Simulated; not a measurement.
# Tl2Ho2, PBE +U: a self-consistent calculation at fixed positions

Program: an electronic-structure code (development build), plane waves with its own PAW datasets. The cell matches entry 2310948 of the Crystallography Open Database, at 1.014 times its volume per atom.

## Input

Lengths are in Å, energies in eV and positions fractional. Keys for the starting density, mixing and convergence are left out.

```yaml
crystal:
  lattice:
    - [3.73749411, 3.73749411, 0.0]
    - [3.73749411, -3.73749411, 0.0]
    - [0.0, 0.0, 3.73749411]
  atoms:
    - { symbol: Tl, position: [0.0, 0.5, 0.5], spin: 0.0 }
    - { symbol: Tl, position: [0.5, 0.0, 0.5], spin: 0.0 }
    - { symbol: Ho, position: [0.0, 0.0, 0.0], spin: 4.0 }
    - { symbol: Ho, position: [0.5, 0.5, 0.0], spin: -4.0 }
kpoints:
  mp_grid: { grid: [4, 4, 5], shift: [0.0, 0.0, 0.0] }
magnetization:
  spin_polarized: true
scf:
  occupations: { method: fermi_dirac }
hamiltonian:
  pseudopotentials: { kind: paw }
  xc: pbe
  hubbard:
    projectors: all-electron-ortho-atomic
    sites: [{ species: Ho, l: f, u_eff: 5.09 }]
basis:
  ecutwfc: 420
```

## Result

- Free energy: -45527.1230 eV per cell, -11381.7807 eV per atom (its zero depends on the PAW datasets)
- Energy extrapolated to zero smearing: -45527.0807 eV per cell
- Valence electrons: 68
- k-points at the start of the run: 42 (the crystal's symmetry wasn't imposed)
- Spin: collinear
- Total spin moment of the cell: about 0.0 μB

Electrons near each atom are the smooth valence density's integral over a sphere (radii in Å: Tl 1.40, Ho 1.40). The spheres may overlap, only waves up to 11 Å⁻¹ are summed, and the values aren't ionic charges. The spin moments are the program's own, from other spheres that don't overlap.

| Atom | Electrons | Spin moment, μB |
|---|---|---|
| Tl 1 | 11.45 | 0.00 |
| Tl 2 | 11.45 | 0.00 |
| Ho 3 | 19.03 | 3.12 |
| Ho 4 | 19.03 | -3.12 |

Long-wave Fourier components of the smooth valence density, as its integral over the cell times exp(-iG·r), in electrons:

| h k l | d, Å | Re | Im |
|---|---|---|---|
| 1 1 0 | 3.737 | 14.0 | 0.00 |
| 0 0 1 | 3.737 | 14.0 | 0.00 |
| 1 -1 0 | 3.737 | 14.0 | 0.00 |
| 1 1 1 | 2.643 | 36.7 | 0.00 |
| 1 1 -1 | 2.643 | 36.7 | 0.00 |
| 2 0 0 | 2.643 | 36.7 | 0.00 |
| 0 2 0 | 2.643 | 36.7 | 0.00 |
| 1 -1 1 | 2.643 | 36.7 | 0.00 |
| 1 -1 -1 | 2.643 | 36.7 | 0.00 |
| 2 0 1 | 2.158 | 12.3 | 0.00 |
| 2 0 -1 | 2.158 | 12.3 | 0.00 |
| 0 2 1 | 2.158 | 12.3 | 0.00 |
| 0 2 -1 | 2.158 | 12.3 | 0.00 |
| 2 2 0 | 1.869 | 24.0 | 0.00 |

This state isn't known to be the ground state. An open f shell has many self-consistent states, and a run often ends in a higher one.
